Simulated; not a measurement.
# F, PBE: a self-consistent calculation at fixed positions

Program: an electronic-structure code (development build), plane waves with its own PAW datasets. The system is an isolated atom, molecule or cluster in a periodic box.

## Input

Lengths are in Å, energies in eV and positions fractional. Keys for the starting density, mixing and convergence are left out.

```yaml
crystal:
  lattice:
    - [7.819119, 0.0, 0.0]
    - [0.0, 9.627678, 0.0]
    - [0.0, 0.0, 7.422287]
  atoms:
    - { symbol: F, position: [0.29993, 0.308076, 0.218632] }
kpoints:
  mp_grid: { grid: [1, 1, 1], shift: [0.0, 0.0, 0.0] }
magnetization:
  spin_polarized: false
scf:
  occupations: { method: fermi_dirac }
  lower_state_search: "off"
hamiltonian:
  pseudopotentials: { kind: paw }
  xc: pbe
basis:
  ecutwfc: 420
```

## Result

- Free energy: -804.0296 eV per cell, -804.0296 eV per atom (its zero depends on the PAW datasets)
- Energy extrapolated to zero smearing: -803.8944 eV per cell
- Valence electrons: 7
- k-points at the start of the run: 1
- Spin: not polarised

Electrons near each atom are the smooth valence density's integral over a sphere (radii in Å: F 0.96). The spheres may overlap, only waves up to 11 Å⁻¹ are summed, and the values aren't ionic charges.

| Atom | Electrons |
|---|---|
| F 1 | 6.24 |

Long-wave Fourier components of the smooth valence density, as its integral over the cell times exp(-iG·r), in electrons:

| h k l | d, Å | Re | Im |
|---|---|---|---|
| 0 1 0 | 9.628 | -2.42 | -6.35 |
| 1 0 0 | 7.819 | -2.06 | -6.36 |
| 0 0 1 | 7.422 | 1.30 | -6.53 |
| 1 1 0 | 6.070 | -5.06 | 4.08 |
| 1 -1 0 | 6.070 | 6.49 | 0.33 |
| 0 1 1 | 5.878 | -6.37 | 1.08 |
| 0 1 -1 | 5.878 | 5.47 | -3.45 |
| 1 0 1 | 5.383 | -6.32 | 0.74 |
| 1 0 -1 | 5.383 | 5.55 | -3.11 |
| 0 2 0 | 4.814 | -4.64 | 4.15 |
| 1 1 1 | 4.699 | 2.87 | 5.49 |
| 1 1 -1 | 4.699 | -4.75 | -3.96 |
| 1 -1 1 | 4.699 | 1.52 | -6.00 |
| 1 -1 -1 | 4.699 | 0.90 | 6.12 |

This state isn't known to be the ground state.
